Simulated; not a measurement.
# BiCa3, PBE0: a self-consistent calculation at fixed positions

Program: an electronic-structure code (development build), plane waves with its own PAW datasets. The cell is a crystal's, with a point defect. It was generated, and needn't be a real material.

## Input

Lengths are in Å, energies in eV and positions fractional. Keys for the starting density, mixing and convergence are left out.

```yaml
crystal:
  lattice:
    - [5.057664, 0.006393, 0.021202]
    - [0.006393, 4.967192, -0.04387]
    - [0.021202, -0.04387, 5.031052]
  atoms:
    - { symbol: Bi, position: [0.015862, 0.028592, 0.946416] }
    - { symbol: Ca, position: [0.015667, 0.548834, 0.596303] }
    - { symbol: Ca, position: [0.532647, 0.030277, 0.560328] }
    - { symbol: Ca, position: [0.497098, 0.582934, 0.963623] }
kpoints:
  mp_grid: { grid: [2, 2, 2], shift: [0, 0, 0] }
magnetization:
  spin_polarized: false
scf:
  occupations: { method: fermi_dirac, width: 0.0989 }
hamiltonian:
  pseudopotentials: { kind: paw }
  xc: pbe0
basis:
  ecutwfc: 420
```

## Result

The hybrid ran on the mesh above. Its free energy and density were then corrected to a 4×4×4 mesh, by adding the change that a PBE run showed between the two meshes.

- Free energy: -17851.5192 eV per cell, -4462.8798 eV per atom (its zero depends on the PAW datasets)
- Valence electrons: 45
- k-points at the start of the run: 8
- Spin: not polarised

Electrons near each atom are the smooth valence density's integral over a sphere (radii in Å: Bi 1.40, Ca 1.40). The spheres may overlap, only waves up to 11 Å⁻¹ are summed, and the values aren't ionic charges.

| Atom | Electrons |
|---|---|
| Bi 1 | 13.02 |
| Ca 2 | 8.50 |
| Ca 3 | 8.46 |
| Ca 4 | 8.46 |

Long-wave Fourier components of the smooth valence density, as its integral over the cell times exp(-iG·r), in electrons:

| h k l | d, Å | Re | Im |
|---|---|---|---|
| 1 0 0 | 5.058 | 3.99 | -0.49 |
| 0 0 1 | 5.030 | 4.99 | 13.0 |
| 0 1 0 | 4.967 | 4.92 | 2.66 |
| 1 0 1 | 3.582 | 3.66 | 1.24 |
| 0 1 -1 | 3.566 | 3.63 | 0.27 |
| 1 0 -1 | 3.552 | 3.22 | -4.63 |
| 1 1 0 | 3.548 | 3.07 | -0.77 |
| 1 -1 0 | 3.539 | 2.42 | 2.80 |
| 0 1 1 | 3.504 | 1.87 | 1.64 |
| 1 -1 1 | 2.920 | 20.8 | 2.66 |
| 1 1 -1 | 2.909 | 20.9 | -6.99 |
| 1 1 1 | 2.890 | 19.3 | -9.30 |
| 1 -1 -1 | 2.870 | 20.9 | 5.51 |
| 2 0 0 | 2.529 | 20.1 | -3.93 |

This state isn't known to be the ground state.
